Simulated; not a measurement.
# Mn2Fe4O8, a composed functional +U: a self-consistent calculation at fixed positions

Program: an electronic-structure code (development build), plane waves with its own PAW datasets. The cell is a known structure type with other elements put in, at an estimated volume. It was generated, and needn't be a real material.

## Input

Lengths are in Å, energies in eV and positions fractional. Keys for the starting density, mixing and convergence are left out.

```yaml
crystal:
  lattice:
    - [0.0, 4.21897327, 4.21897327]
    - [4.21897327, 0.0, 4.21897327]
    - [4.21897327, 4.21897327, 0.0]
  atoms:
    - { symbol: Mn, position: [0.0, 0.0, 0.0] }
    - { symbol: Mn, position: [0.25, 0.25, 0.25] }
    - { symbol: Fe, position: [0.625, 0.625, 0.625] }
    - { symbol: Fe, position: [0.125, 0.625, 0.625] }
    - { symbol: Fe, position: [0.625, 0.625, 0.125] }
    - { symbol: Fe, position: [0.625, 0.125, 0.625] }
    - { symbol: O, position: [0.389, 0.389, 0.389] }
    - { symbol: O, position: [0.417, 0.861, 0.861] }
    - { symbol: O, position: [0.389, 0.389, 0.833] }
    - { symbol: O, position: [0.861, 0.417, 0.861] }
    - { symbol: O, position: [0.833, 0.389, 0.389] }
    - { symbol: O, position: [0.861, 0.861, 0.861] }
    - { symbol: O, position: [0.389, 0.833, 0.389] }
    - { symbol: O, position: [0.861, 0.861, 0.417] }
kpoints:
  mp_grid: { grid: [4, 4, 4], shift: [0.0, 0.0, 0.0] }
magnetization:
  spin_polarized: false
scf:
  occupations: { method: fermi_dirac }
  lower_state_search: "off"
hamiltonian:
  pseudopotentials: { kind: paw }
  xc: { exchange: { pbe: 0.38, rpw86: 0.62 }, correlation: lyp }
  hubbard:
    projectors: all-electron-ortho-atomic
    sites: [{ species: Fe, l: d, u_eff: 1.55 }]
basis:
  ecutwfc: 420
```

## Result

- Free energy: -30381.3613 eV per cell, -2170.0972 eV per atom (its zero depends on the PAW datasets)
- Energy extrapolated to zero smearing: -30381.0752 eV per cell
- Valence electrons: 142
- k-points at the start of the run: 8
- Spin: not polarised

Electrons near each atom are the smooth valence density's integral over a sphere (radii in Å: Mn 1.40, Fe 1.40, O 0.95). The spheres may overlap, only waves up to 11 Å⁻¹ are summed, and the values aren't ionic charges.

| Atom | Electrons |
|---|---|
| Mn 1 | 14.40 |
| Mn 2 | 14.40 |
| Fe 3 | 16.25 |
| Fe 4 | 16.25 |
| Fe 5 | 16.25 |
| Fe 6 | 16.25 |
| O 7 | 5.68 |
| O 8 | 5.68 |
| O 9 | 5.68 |
| O 10 | 5.68 |
| O 11 | 5.68 |
| O 12 | 5.68 |
| O 13 | 5.68 |
| O 14 | 5.68 |

Eigenvalues of the Hubbard occupation matrices (for one spin):

- Fe 3 3d: 0.27 0.27 0.89 0.91 0.91
- Fe 4 3d: 0.27 0.27 0.89 0.91 0.91
- Fe 5 3d: 0.27 0.27 0.89 0.91 0.91
- Fe 6 3d: 0.27 0.27 0.89 0.91 0.91

Long-wave Fourier components of the smooth valence density, as its integral over the cell times exp(-iG·r), in electrons:

| h k l | d, Å | Re | Im |
|---|---|---|---|
| 0 0 1 | 4.872 | -10.8 | 10.8 |
| 0 1 0 | 4.872 | -10.8 | 10.8 |
| 1 0 0 | 4.872 | -10.8 | 10.8 |
| 1 1 1 | 4.872 | -10.8 | -10.8 |
| 0 1 -1 | 2.983 | 21.5 | 0.00 |
| 1 0 -1 | 2.983 | 21.5 | 0.00 |
| 1 1 2 | 2.983 | 21.5 | 0.00 |
| 1 2 1 | 2.983 | 21.5 | 0.00 |
| 1 -1 0 | 2.983 | 21.5 | 0.00 |
| 2 1 1 | 2.983 | 21.5 | 0.00 |
| 0 1 2 | 2.544 | 22.9 | 22.9 |
| 0 2 1 | 2.544 | 22.9 | 22.9 |
| 1 0 2 | 2.544 | 22.9 | 22.9 |
| 1 1 -1 | 2.544 | 22.9 | -22.9 |

This state isn't known to be the ground state.
